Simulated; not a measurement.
# WC, r2SCAN: a self-consistent calculation at fixed positions

Program: an electronic-structure code (development build), plane waves with its own PAW datasets. The cell is strained, with displaced atoms. It was generated, and needn't be a real material.

## Input

Lengths are in Å, energies in eV and positions fractional. Keys for the starting density, mixing and convergence are left out.

```yaml
crystal:
  lattice:
    - [2.862461, -0.01301, -0.009483]
    - [-1.442497, 2.510514, 0.010999]
    - [-0.009258, 0.007055, 2.824574]
  atoms:
    - { symbol: W, position: [0.021953, 0.039813, 0.995301] }
    - { symbol: C, position: [0.65439, 0.35949, 0.497534] }
kpoints:
  mp_grid: { grid: [7, 7, 6], shift: [0.5, 0.0, 0.5] }
magnetization:
  spin_polarized: false
scf:
  occupations: { method: fermi_dirac, width: 0.0374 }
  lower_state_search: "off"
hamiltonian:
  pseudopotentials: { kind: paw }
  xc: r2scan
basis:
  ecutwfc: 500
```

## Result

- Free energy: -10649.2296 eV per cell, -5324.6148 eV per atom (its zero depends on the PAW datasets)
- Energy extrapolated to zero smearing: -10649.2289 eV per cell
- Valence electrons: 18
- k-points at the start of the run: 147
- Spin: not polarised

Electrons near each atom are the smooth valence density's integral over a sphere (radii in Å: W 1.40, C 1.06). The spheres may overlap, only waves up to 11 Å⁻¹ are summed, and the values aren't ionic charges.

| Atom | Electrons |
|---|---|
| W 1 | 13.10 |
| C 2 | 4.18 |

Long-wave Fourier components of the smooth valence density, as its integral over the cell times exp(-iG·r), in electrons:

| h k l | d, Å | Re | Im |
|---|---|---|---|
| 0 0 1 | 2.825 | 4.59 | 0.17 |
| 0 1 0 | 2.504 | 4.41 | -2.88 |
| 1 -1 0 | 2.495 | 5.19 | -1.15 |
| 1 0 0 | 2.475 | 4.54 | 0.73 |
| 0 1 1 | 1.878 | 3.96 | 0.11 |
| 1 -1 -1 | 1.877 | 3.67 | 1.31 |
| 0 1 -1 | 1.869 | 3.89 | -0.11 |
| 1 0 -1 | 1.865 | 3.84 | -1.42 |
| 1 -1 1 | 1.862 | 3.55 | 1.48 |
| 1 0 1 | 1.859 | 3.86 | -1.20 |
| 1 -2 0 | 1.448 | 1.91 | 0.75 |
| 1 1 0 | 1.436 | 1.83 | -0.60 |
| 2 -1 0 | 1.431 | 1.90 | 0.10 |
| 0 0 2 | 1.412 | 1.82 | 0.10 |

This state isn't known to be the ground state.
